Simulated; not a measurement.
# CsEuCl3, PBE: a self-consistent calculation at fixed positions

Program: an electronic-structure code (development build), plane waves with its own PAW datasets. The cell matches entry 2101581 of the Crystallography Open Database, at 1.023 times its volume per atom.

## Input

Lengths are in Å, energies in eV and positions fractional. Keys for the starting density, mixing and convergence are left out.

```yaml
crystal:
  lattice:
    - [5.630308, 0.0, 0.0]
    - [0.0, 5.630308, 0.0]
    - [0.0, 0.0, 5.661543]
  atoms:
    - { symbol: Cs, position: [0.0, 0.0, 0.0] }
    - { symbol: Eu, position: [0.5, 0.5, 0.512] }
    - { symbol: Cl, position: [0.5, 0.5, 0.974] }
    - { symbol: Cl, position: [0.0, 0.5, 0.5] }
    - { symbol: Cl, position: [0.5, 0.0, 0.5] }
kpoints:
  mp_grid: { grid: [3, 3, 3], shift: [0.5, 0.5, 0.5] }
magnetization:
  spin_polarized: false
scf:
  occupations: { method: fermi_dirac }
  lower_state_search: "off"
hamiltonian:
  pseudopotentials: { kind: paw }
  xc: pbe
basis:
  ecutwfc: 420
```

## Result

- Free energy: -17679.7907 eV per cell, -3535.9581 eV per atom (its zero depends on the PAW datasets)
- Energy extrapolated to zero smearing: -17679.3167 eV per cell
- Valence electrons: 47
- k-points at the start of the run: 6
- Spin: not polarised

Electrons near each atom are the smooth valence density's integral over a sphere (radii in Å: Cs 1.40, Eu 1.40, Cl 1.28). The spheres may overlap, only waves up to 11 Å⁻¹ are summed, and the values aren't ionic charges.

| Atom | Electrons |
|---|---|
| Cs 1 | 6.67 |
| Eu 2 | 14.84 |
| Cl 3 | 6.25 |
| Cl 4 | 6.24 |
| Cl 5 | 6.24 |

Long-wave Fourier components of the smooth valence density, as its integral over the cell times exp(-iG·r), in electrons:

| h k l | d, Å | Re | Im |
|---|---|---|---|
| 0 0 1 | 5.662 | -13.6 | 2.03 |
| 0 1 0 | 5.630 | -13.5 | 0.00 |
| 1 0 0 | 5.630 | -13.5 | 0.00 |
| 0 1 1 | 3.992 | 11.7 | -1.71 |
| 0 1 -1 | 3.992 | 11.7 | 1.71 |
| 1 0 1 | 3.992 | 11.7 | -1.71 |
| 1 0 -1 | 3.992 | 11.7 | 1.71 |
| 1 1 0 | 3.981 | 11.7 | 0.00 |
| 1 -1 0 | 3.981 | 11.7 | 0.00 |
| 1 1 1 | 3.257 | 4.89 | 1.45 |
| 1 1 -1 | 3.257 | 4.89 | -1.45 |
| 1 -1 1 | 3.257 | 4.89 | 1.45 |
| 1 -1 -1 | 3.257 | 4.89 | -1.45 |
| 0 0 2 | 2.831 | 21.4 | -0.32 |

This state isn't known to be the ground state.
